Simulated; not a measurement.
# UO2F2, PBE: a self-consistent calculation at fixed positions

Program: an electronic-structure code (development build), plane waves with its own PAW datasets. The cell matches entry 9009152 of the Crystallography Open Database, at 1.013 times its volume per atom.

## Input

Lengths are in Å, energies in eV and positions fractional. Keys for the starting density, mixing and convergence are left out.

```yaml
crystal:
  lattice:
    - [2.11238027, 1.21958571, 5.25400099]
    - [-2.11238027, 1.21958571, 5.25400099]
    - [0.0, -2.43917142, 5.25400099]
  atoms:
    - { symbol: U, position: [0.0, 0.0, 0.0] }
    - { symbol: O, position: [0.122, 0.122, 0.122] }
    - { symbol: O, position: [0.878, 0.878, 0.878] }
    - { symbol: F, position: [0.294, 0.294, 0.294] }
    - { symbol: F, position: [0.706, 0.706, 0.706] }
kpoints:
  mp_grid: { grid: [5, 5, 5], shift: [0.0, 0.0, 0.0] }
magnetization:
  spin_polarized: false
scf:
  occupations: { method: gaussian, width: 0.0162 }
  lower_state_search: "off"
hamiltonian:
  pseudopotentials: { kind: paw }
  xc: pbe
basis:
  ecutwfc: 420
```

## Result

- Free energy: -16846.1594 eV per cell, -3369.2319 eV per atom (its zero depends on the PAW datasets)
- Energy extrapolated to zero smearing: -16846.1594 eV per cell
- Valence electrons: 40
- k-points at the start of the run: 19
- Spin: not polarised

Electrons near each atom are the smooth valence density's integral over a sphere (radii in Å: U 1.40, O 0.95, F 0.96). The spheres may overlap, only waves up to 11 Å⁻¹ are summed, and the values aren't ionic charges.

| Atom | Electrons |
|---|---|
| U 1 | 11.27 |
| O 2 | 5.59 |
| O 3 | 5.59 |
| F 4 | 6.68 |
| F 5 | 6.68 |

Long-wave Fourier components of the smooth valence density, as the integral over the cell of the density times exp(-iG·r), in electrons:

| h k l | d, Å | Re | Im |
|---|---|---|---|
| 1 1 1 | 5.254 | 11.8 | 0.00 |
| 1 0 0 | 3.564 | 10.7 | 0.00 |
| 0 1 0 | 3.564 | 10.7 | 0.00 |
| 0 0 1 | 3.564 | 10.7 | 0.00 |
| 0 1 1 | 3.319 | -3.08 | 0.00 |
| 1 0 1 | 3.319 | -3.08 | 0.00 |
| 1 1 0 | 3.319 | -3.08 | 0.00 |
| 2 1 1 | 2.681 | 0.86 | 0.00 |
| 1 1 2 | 2.681 | 0.86 | 0.00 |
| 1 2 1 | 2.681 | 0.86 | 0.00 |
| 2 2 2 | 2.627 | 3.92 | 0.00 |
| 1 2 2 | 2.388 | -11.7 | 0.00 |
| 2 1 2 | 2.388 | -11.7 | 0.00 |
| 2 2 1 | 2.388 | -11.7 | 0.00 |

This state isn't known to be the ground state.
